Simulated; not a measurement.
# Cl2N2Ti2, a composed functional: a self-consistent calculation at fixed positions

Program: an electronic-structure code (development build), plane waves with its own PAW datasets. The cell is disordered. It was generated, and needn't be a real material.

## Input

Lengths are in Å, energies in eV and positions fractional. Keys for the starting density, mixing and convergence are left out.

```yaml
crystal:
  lattice:
    - [4.898706, 0.951543, 0.163134]
    - [0.92973, 4.14562, -0.131608]
    - [-0.217942, -0.596876, 5.58092]
  atoms:
    - { symbol: Cl, position: [0.561971, 0.13959, 0.467873] }
    - { symbol: Cl, position: [0.607133, 0.228339, 0.028004] }
    - { symbol: "N", position: [0.777834, 0.509031, 0.314992] }
    - { symbol: "N", position: [0.348848, 0.716965, 0.543108] }
    - { symbol: Ti, position: [0.885965, 0.546894, 0.773479] }
    - { symbol: Ti, position: [0.210975, 0.937285, 0.126034] }
kpoints:
  mp_grid: { grid: [4, 5, 3], shift: [0.5, 0.5, 0.0] }
magnetization:
  spin_polarized: false
scf:
  occupations: { method: fermi_dirac, width: 0.0282 }
  lower_state_search: "off"
hamiltonian:
  pseudopotentials: { kind: paw }
  xc:
    exchange: { pbe: { weight: 1.0, kappa: 0.657, mu: 0.279 } }
    correlation: lda
basis:
  ecutwfc: 420
```

## Result

- Free energy: -8067.6558 eV per cell, -1344.6093 eV per atom (its zero depends on the PAW datasets)
- Energy extrapolated to zero smearing: -8067.6424 eV per cell
- Valence electrons: 48
- k-points at the start of the run: 30
- Spin: not polarised

Electrons near each atom are the smooth valence density's integral over a sphere (radii in Å: Cl 1.28, N 1.02, Ti 1.40). The spheres may overlap, only waves up to 11 Å⁻¹ are summed, and the values aren't ionic charges.

| Atom | Electrons |
|---|---|
| Cl 1 | 6.17 |
| Cl 2 | 6.29 |
| N 3 | 4.42 |
| N 4 | 4.35 |
| Ti 5 | 10.35 |
| Ti 6 | 10.39 |

Long-wave Fourier components of the smooth valence density, as its integral over the cell times exp(-iG·r), in electrons:

| h k l | d, Å | Re | Im |
|---|---|---|---|
| 0 0 1 | 5.556 | 2.36 | -2.27 |
| 1 0 0 | 4.575 | -1.26 | 2.98 |
| 0 1 0 | 3.856 | -1.48 | 1.83 |
| 1 1 0 | 3.788 | 0.92 | -7.36 |
| 1 0 1 | 3.593 | -1.07 | 2.49 |
| 1 0 -1 | 3.473 | 10.5 | -6.89 |
| 0 1 -1 | 3.407 | 6.43 | 8.03 |
| 1 1 -1 | 3.310 | 5.35 | 6.29 |
| 1 1 1 | 2.976 | -0.51 | -10.2 |
| 0 1 1 | 2.973 | 1.90 | -10.9 |
| 0 0 2 | 2.778 | -0.30 | -3.91 |
| 1 -1 0 | 2.497 | -10.7 | -15.2 |
| 2 1 0 | 2.442 | -8.72 | -16.1 |
| 0 1 -2 | 2.427 | 5.59 | 4.86 |

This state isn't known to be the ground state.
